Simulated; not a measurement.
# Cu3ReSe4, PBE: a self-consistent calculation at fixed positions

Program: an electronic-structure code (development build), plane waves with its own PAW datasets. The cell is a known structure type with other elements put in, at an estimated volume. It was generated, and needn't be a real material.

## Input

Lengths are in Å, energies in eV and positions fractional. Keys for the starting density, mixing and convergence are left out.

```yaml
crystal:
  lattice:
    - [5.651962, 0.0, 0.0]
    - [0.0, 5.651962, 0.0]
    - [0.0, 0.0, 5.651962]
  atoms:
    - { symbol: Cu, position: [0.0, 0.5, 0.5] }
    - { symbol: Cu, position: [0.5, 0.0, 0.5] }
    - { symbol: Cu, position: [0.5, 0.5, 0.0] }
    - { symbol: Re, position: [0.5, 0.5, 0.5] }
    - { symbol: Se, position: [0.2554, 0.2554, 0.2554] }
    - { symbol: Se, position: [0.2554, 0.7446, 0.7446] }
    - { symbol: Se, position: [0.7446, 0.7446, 0.2554] }
    - { symbol: Se, position: [0.7446, 0.2554, 0.7446] }
kpoints:
  mp_grid: { grid: [3, 3, 3], shift: [0.5, 0.5, 0.5] }
magnetization:
  spin_polarized: false
scf:
  occupations: { method: fermi_dirac }
  lower_state_search: "off"
hamiltonian:
  pseudopotentials: { kind: paw }
  xc: pbe
total_charge: -1
basis:
  ecutwfc: 420
```

## Result

- Free energy: -52610.5969 eV per cell, -6576.3246 eV per atom (its zero depends on the PAW datasets)
- Energy extrapolated to zero smearing: -52610.4599 eV per cell
- Valence electrons: 137
- k-points at the start of the run: 4
- Spin: not polarised

Electrons near each atom are the smooth valence density's integral over a sphere (radii in Å: Cu 1.40, Re 1.40, Se 1.40). The spheres may overlap, only waves up to 11 Å⁻¹ are summed, and the values aren't ionic charges.

| Atom | Electrons |
|---|---|
| Cu 1 | 18.68 |
| Cu 2 | 18.68 |
| Cu 3 | 18.68 |
| Re 4 | 14.00 |
| Se 5 | 15.24 |
| Se 6 | 15.24 |
| Se 7 | 15.24 |
| Se 8 | 15.24 |

Long-wave Fourier components of the smooth valence density, as its integral over the cell times exp(-iG·r), in electrons:

| h k l | d, Å | Re | Im |
|---|---|---|---|
| 0 0 1 | 5.652 | -31.8 | 0.00 |
| 0 1 0 | 5.652 | -31.8 | 0.00 |
| 1 0 0 | 5.652 | -31.8 | 0.00 |
| 0 1 1 | 3.997 | -5.64 | 0.00 |
| 0 1 -1 | 3.997 | -5.64 | 0.00 |
| 1 0 1 | 3.997 | -5.64 | 0.00 |
| 1 0 -1 | 3.997 | -5.64 | 0.00 |
| 1 1 0 | 3.997 | -5.64 | 0.00 |
| 1 -1 0 | 3.997 | -5.64 | 0.00 |
| 1 1 1 | 3.263 | 36.3 | 45.7 |
| 1 1 -1 | 3.263 | 36.3 | -45.7 |
| 1 -1 1 | 3.263 | 36.3 | -45.7 |
| 1 -1 -1 | 3.263 | 36.3 | 45.7 |
| 0 0 2 | 2.826 | 8.53 | 0.00 |

This state isn't known to be the ground state.
